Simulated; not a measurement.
# O6WZr2Ni, a composed functional: a self-consistent calculation at fixed positions

Program: an electronic-structure code (development build), plane waves with its own PAW datasets. The cell is a known structure type with other elements put in, at an estimated volume. It was generated, and needn't be a real material.

## Input

Lengths are in Å, energies in eV and positions fractional. Keys for the starting density, mixing and convergence are left out.

```yaml
crystal:
  lattice:
    - [0.0, 3.580365, 3.580365]
    - [3.580365, 0.0, 3.580365]
    - [3.580365, 3.580365, 0.0]
  atoms:
    - { symbol: O, position: [0.75, 0.25, 0.25] }
    - { symbol: O, position: [0.25, 0.75, 0.25] }
    - { symbol: O, position: [0.25, 0.75, 0.75] }
    - { symbol: O, position: [0.75, 0.25, 0.75] }
    - { symbol: O, position: [0.25, 0.25, 0.75] }
    - { symbol: O, position: [0.75, 0.75, 0.25] }
    - { symbol: W, position: [0.0, 0.0, 0.0] }
    - { symbol: Zr, position: [0.25, 0.25, 0.25] }
    - { symbol: Zr, position: [0.75, 0.75, 0.75] }
    - { symbol: Ni, position: [0.5, 0.5, 0.5] }
kpoints:
  mp_grid: { grid: [3, 3, 3], shift: [0, 0, 0] }
magnetization:
  spin_polarized: false
scf:
  occupations: { method: fermi_dirac, width: 0.0445 }
hamiltonian:
  pseudopotentials: { kind: paw }
  xc:
    exchange: hjs_pbesol
    correlation: pbesol
    exx: { coeff: 0.224, omega: 0.209 }
basis:
  ecutwfc: 420
```

## Result

The hybrid ran on the mesh above. Its free energy and density were then corrected to a 4×4×4 mesh, by adding the change that a PBEsol run showed between the two meshes.

- Free energy: -27757.1423 eV per cell, -2775.7142 eV per atom (its zero depends on the PAW datasets)
- Valence electrons: 92
- k-points at the start of the run: 4
- Spin: not polarised

Electrons near each atom are the smooth valence density's integral over a sphere (radii in Å: O 0.95, W 1.40, Zr 1.40, Ni 1.38). The spheres may overlap, only waves up to 11 Å⁻¹ are summed, and the values aren't ionic charges.

| Atom | Electrons |
|---|---|
| O 1 | 5.98 |
| O 2 | 5.98 |
| O 3 | 5.98 |
| O 4 | 5.98 |
| O 5 | 5.98 |
| O 6 | 5.98 |
| W 7 | 15.64 |
| Zr 8 | 9.96 |
| Zr 9 | 9.96 |
| Ni 10 | 20.55 |

Long-wave Fourier components of the smooth valence density, as its integral over the cell times exp(-iG·r), in electrons:

| h k l | d, Å | Re | Im |
|---|---|---|---|
| 0 0 1 | 4.134 | -5.67 | 0.00 |
| 0 1 0 | 4.134 | -5.67 | 0.00 |
| 1 0 0 | 4.134 | -5.67 | 0.00 |
| 1 1 1 | 4.134 | -5.67 | 0.00 |
| 0 1 1 | 3.580 | 19.0 | 0.00 |
| 1 0 1 | 3.580 | 19.0 | 0.00 |
| 1 1 0 | 3.580 | 19.0 | 0.00 |
| 0 1 -1 | 2.532 | 19.9 | 0.00 |
| 1 0 -1 | 2.532 | 19.9 | 0.00 |
| 1 1 2 | 2.532 | 19.9 | 0.00 |
| 1 2 1 | 2.532 | 19.9 | 0.00 |
| 1 -1 0 | 2.532 | 19.9 | 0.00 |
| 2 1 1 | 2.532 | 19.9 | 0.00 |
| 0 1 2 | 2.159 | -6.64 | 0.00 |

This state isn't known to be the ground state.
